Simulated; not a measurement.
# S8Mo2Mn2, PBE: a self-consistent calculation at fixed positions

Program: an electronic-structure code (development build), plane waves with its own PAW datasets. The cell is a known structure type with other elements put in, then strained and with its atoms displaced. It was generated, and needn't be a real material.

## Input

Lengths are in Å, energies in eV and positions fractional. Keys for the starting density, mixing and convergence are left out.

```yaml
crystal:
  lattice:
    - [5.895598, 0.197016, 0.095636]
    - [-0.067676, 5.910515, -0.13182]
    - [-1.024126, -0.110973, 7.003615]
  atoms:
    - { symbol: S, position: [0.786166, 0.581301, 0.38812] }
    - { symbol: S, position: [0.222474, 0.40425, 0.614565] }
    - { symbol: Mo, position: [0.063424, 0.238067, 0.321105] }
    - { symbol: Mo, position: [0.000539, 0.757643, 0.679803] }
    - { symbol: S, position: [0.258331, 0.971022, 0.399652] }
    - { symbol: S, position: [0.762241, 0.053821, 0.580956] }
    - { symbol: Mn, position: [0.508746, 0.234475, 0.8431] }
    - { symbol: Mn, position: [0.489591, 0.734712, 0.151051] }
    - { symbol: S, position: [0.261898, 0.414008, 0.145774] }
    - { symbol: S, position: [0.757856, 0.598702, 0.874977] }
    - { symbol: S, position: [0.723728, 0.126571, 0.102641] }
    - { symbol: S, position: [0.275815, 0.85555, 0.877118] }
kpoints:
  mp_grid: { grid: [3, 3, 3], shift: [0.5, 0.5, 0.0] }
magnetization:
  spin_polarized: false
scf:
  occupations: { method: fermi_dirac }
  lower_state_search: "off"
hamiltonian:
  pseudopotentials: { kind: paw }
  xc: pbe
basis:
  ecutwfc: 420
```

## Result

- Free energy: -24925.4003 eV per cell, -2077.1167 eV per atom (its zero depends on the PAW datasets)
- Energy extrapolated to zero smearing: -24925.1394 eV per cell
- Valence electrons: 106
- k-points at the start of the run: 14
- Spin: not polarised

Electrons near each atom are the smooth valence density's integral over a sphere (radii in Å: S 1.32, Mo 1.40, Mn 1.40). The spheres may overlap, only waves up to 11 Å⁻¹ are summed, and the values aren't ionic charges.

| Atom | Electrons |
|---|---|
| S 1 | 5.26 |
| S 2 | 5.38 |
| Mo 3 | 13.28 |
| Mo 4 | 12.96 |
| S 5 | 5.67 |
| S 6 | 5.25 |
| Mn 7 | 14.26 |
| Mn 8 | 14.28 |
| S 9 | 5.47 |
| S 10 | 5.19 |
| S 11 | 5.31 |
| S 12 | 5.61 |

Long-wave Fourier components of the smooth valence density, as its integral over the cell times exp(-iG·r), in electrons:

| h k l | d, Å | Re | Im |
|---|---|---|---|
| 0 0 1 | 7.016 | 3.22 | -0.08 |
| 0 1 0 | 5.908 | 0.80 | -0.41 |
| 1 0 0 | 5.849 | -3.87 | -4.64 |
| 1 0 -1 | 4.806 | -20.6 | 1.15 |
| 0 1 -1 | 4.596 | -0.35 | -0.16 |
| 0 1 1 | 4.446 | -3.98 | 3.42 |
| 1 0 1 | 4.233 | -29.0 | 3.01 |
| 1 1 0 | 4.193 | -3.78 | 0.98 |
| 1 -1 0 | 4.122 | 2.15 | -0.90 |
| 1 1 -1 | 3.798 | 39.3 | -1.65 |
| 1 -1 -1 | 3.663 | -38.2 | 6.27 |
| 0 0 2 | 3.508 | -15.4 | 0.36 |
| 1 -1 1 | 3.454 | 27.0 | -4.51 |
| 1 1 1 | 3.428 | -28.0 | 1.65 |

This state isn't known to be the ground state.
